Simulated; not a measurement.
# Ca12S11C, r2SCAN: a self-consistent calculation at fixed positions

Program: an electronic-structure code (development build), plane waves with its own PAW datasets. The cell is a crystal's, with a point defect. It was generated, and needn't be a real material.

## Input

Lengths are in Å, energies in eV and positions fractional. Keys for the starting density, mixing and convergence are left out.

```yaml
crystal:
  lattice:
    - [0.0, 5.70517274, 5.70517274]
    - [5.70517274, 0.0, 5.70517274]
    - [8.55775911, 8.55775911, 0.0]
  atoms:
    - { symbol: Ca, position: [0.0, 0.0, 0.0] }
    - { symbol: Ca, position: [0.0, 0.0, 0.333333333] }
    - { symbol: Ca, position: [0.005645862, 0.005645862, 0.662902758] }
    - { symbol: Ca, position: [0.005645862, 0.494354138, 0.003763908] }
    - { symbol: Ca, position: [0.0, 0.5, 0.333333333] }
    - { symbol: Ca, position: [0.005645862, 0.494354138, 0.662902758] }
    - { symbol: Ca, position: [0.494354138, 0.005645862, 0.003763908] }
    - { symbol: Ca, position: [0.5, 0.0, 0.333333333] }
    - { symbol: Ca, position: [0.494354138, 0.005645862, 0.662902758] }
    - { symbol: Ca, position: [0.494354138, 0.494354138, 0.003763908] }
    - { symbol: Ca, position: [0.5, 0.5, 0.333333333] }
    - { symbol: Ca, position: [0.5, 0.5, 0.666666667] }
    - { symbol: S, position: [0.25, 0.25, 0.166666667] }
    - { symbol: S, position: [0.25, 0.25, 0.5] }
    - { symbol: S, position: [0.25, 0.25, 0.833333333] }
    - { symbol: S, position: [0.25, 0.75, 0.166666667] }
    - { symbol: S, position: [0.25, 0.75, 0.5] }
    - { symbol: S, position: [0.25, 0.75, 0.833333333] }
    - { symbol: S, position: [0.75, 0.25, 0.166666667] }
    - { symbol: S, position: [0.75, 0.25, 0.5] }
    - { symbol: S, position: [0.75, 0.25, 0.833333333] }
    - { symbol: S, position: [0.75, 0.75, 0.166666667] }
    - { symbol: S, position: [0.75, 0.75, 0.5] }
    - { symbol: C, position: [0.75, 0.75, 0.833333333], spin: 2.0 }
kpoints:
  mp_grid: { grid: [3, 3, 2], shift: [0.0, 0.0, 0.5] }
magnetization:
  spin_polarized: true
scf:
  occupations: { method: gaussian, width: 0.0272 }
hamiltonian:
  pseudopotentials: { kind: paw }
  xc: r2scan
basis:
  ecutwfc: 500
```

## Result

- Free energy: -32126.9603 eV per cell, -1338.6233 eV per atom (its zero depends on the PAW datasets)
- Energy extrapolated to zero smearing: -32126.9603 eV per cell
- Valence electrons: 190
- k-points at the start of the run: 9 (the crystal's symmetry wasn't imposed)
- Spin: collinear
- Total spin moment of the cell: about 2.0 μB

Electrons near each atom are the smooth valence density's integral over a sphere (radii in Å: Ca 1.40, S 1.32, C 1.06). The spheres may overlap, only waves up to 11 Å⁻¹ are summed, and the values aren't ionic charges. The spin moments are the program's own, from other spheres that don't overlap.

| Atom | Electrons | Spin moment, μB |
|---|---|---|
| Ca 1 | 8.43 | 0.00 |
| Ca 2 | 8.43 | 0.00 |
| Ca 3 | 8.42 | 0.00 |
| Ca 4 | 8.41 | 0.02 |
| Ca 5 | 8.43 | 0.00 |
| Ca 6 | 8.41 | 0.02 |
| Ca 7 | 8.41 | 0.02 |
| Ca 8 | 8.43 | 0.00 |
| Ca 9 | 8.41 | 0.02 |
| Ca 10 | 8.42 | 0.00 |
| Ca 11 | 8.43 | 0.00 |
| Ca 12 | 8.43 | 0.00 |
| S 13 | 5.45 | 0.00 |
| S 14 | 5.45 | 0.00 |
| S 15 | 5.42 | 0.02 |
| S 16 | 5.42 | 0.00 |
| S 17 | 5.42 | 0.00 |
| S 18 | 5.42 | 0.01 |
| S 19 | 5.42 | 0.00 |
| S 20 | 5.42 | 0.00 |
| S 21 | 5.42 | 0.01 |
| S 22 | 5.42 | 0.01 |
| S 23 | 5.42 | 0.01 |
| C 24 | 3.25 | 1.39 |

Long-wave Fourier components of the smooth valence density, as its integral over the cell times exp(-iG·r), in electrons:

| h k l | d, Å | Re | Im |
|---|---|---|---|
| 0 0 1 | 9.882 | -1.44 | -2.49 |
| 1 1 1 | 6.987 | 1.46 | 2.52 |
| 0 1 0 | 6.588 | 0.00 | -3.23 |
| 0 1 1 | 6.588 | 1.84 | -1.06 |
| 1 0 1 | 6.588 | 1.84 | -1.06 |
| 1 0 0 | 6.588 | 0.00 | -3.23 |
| 1 1 0 | 5.705 | 1.45 | 0.00 |
| 1 1 2 | 5.705 | -1.45 | 2.52 |
| 0 0 2 | 4.941 | 1.52 | -2.64 |
| 0 1 -1 | 4.793 | -1.85 | -1.07 |
| 0 1 2 | 4.793 | 0.50 | 0.29 |
| 1 0 2 | 4.793 | 0.51 | 0.29 |
| 1 0 -1 | 4.793 | -1.84 | -1.06 |
| 1 1 -1 | 4.034 | 0.23 | -0.40 |

This state isn't known to be the ground state.
